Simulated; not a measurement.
# PtHgBr6Cs2, r2SCAN: a self-consistent calculation at fixed positions

Program: an electronic-structure code (development build), plane waves with its own PAW datasets. The cell is disordered. It was generated, and needn't be a real material.

## Input

Lengths are in Å, energies in eV and positions fractional. Keys for the starting density, mixing and convergence are left out.

```yaml
crystal:
  lattice:
    - [7.77442, 1.030313, -0.893881]
    - [-0.685127, 6.638263, -1.214568]
    - [-1.086399, 0.10664, 6.703547]
  atoms:
    - { symbol: Pt, position: [0.997976, 0.351897, 0.790346] }
    - { symbol: Hg, position: [0.626653, 0.224405, 0.696276] }
    - { symbol: Br, position: [0.728174, 0.064942, 0.225329] }
    - { symbol: Br, position: [0.740948, 0.444837, 0.106173] }
    - { symbol: Cs, position: [0.190698, 0.303532, 0.343705] }
    - { symbol: Cs, position: [0.339261, 0.740203, 0.996224] }
    - { symbol: Br, position: [0.422864, 0.87003, 0.541113] }
    - { symbol: Br, position: [0.701072, 0.645031, 0.758654] }
    - { symbol: Br, position: [0.911589, 0.984379, 0.917819] }
    - { symbol: Br, position: [0.956079, 0.719815, 0.557185] }
kpoints:
  mp_grid: { grid: [3, 3, 3], shift: [0.0, 0.0, 0.0] }
magnetization:
  spin_polarized: false
scf:
  occupations: { method: fermi_dirac }
  lower_state_search: "off"
hamiltonian:
  pseudopotentials: { kind: paw }
  xc: r2scan
basis:
  ecutwfc: 500
```

## Result

- Free energy: -54495.2826 eV per cell, -5449.5283 eV per atom (its zero depends on the PAW datasets)
- Energy extrapolated to zero smearing: -54495.1490 eV per cell
- Valence electrons: 98
- k-points at the start of the run: 14
- Spin: not polarised

Electrons near each atom are the smooth valence density's integral over a sphere (radii in Å: Pt 1.40, Hg 1.40, Br 1.40, Cs 1.40). The spheres may overlap, only waves up to 11 Å⁻¹ are summed, and the values aren't ionic charges.

| Atom | Electrons |
|---|---|
| Pt 1 | 16.64 |
| Hg 2 | 18.42 |
| Br 3 | 5.98 |
| Br 4 | 5.99 |
| Cs 5 | 6.68 |
| Cs 6 | 6.69 |
| Br 7 | 6.05 |
| Br 8 | 6.02 |
| Br 9 | 6.03 |
| Br 10 | 6.00 |

Long-wave Fourier components of the smooth valence density, as its integral over the cell times exp(-iG·r), in electrons:

| h k l | d, Å | Re | Im |
|---|---|---|---|
| 1 0 0 | 7.606 | 5.21 | 20.4 |
| 0 1 0 | 6.711 | -4.36 | -19.3 |
| 0 0 1 | 6.483 | 0.76 | 29.6 |
| 1 0 -1 | 5.735 | 20.7 | -0.96 |
| 1 1 0 | 5.058 | 1.29 | -3.04 |
| 0 1 -1 | 5.020 | -16.1 | 8.13 |
| 1 -1 0 | 5.007 | -22.2 | 5.91 |
| 1 1 -1 | 4.668 | 7.56 | -10.8 |
| 1 0 1 | 4.395 | -6.33 | 5.76 |
| 0 1 1 | 4.372 | 8.78 | -4.35 |
| 1 -1 -1 | 4.106 | -1.04 | 23.2 |
| 1 -1 1 | 3.833 | 5.04 | -6.46 |
| 2 0 0 | 3.803 | 4.20 | -8.38 |
| 2 0 -1 | 3.738 | -12.9 | -12.8 |

This state isn't known to be the ground state.
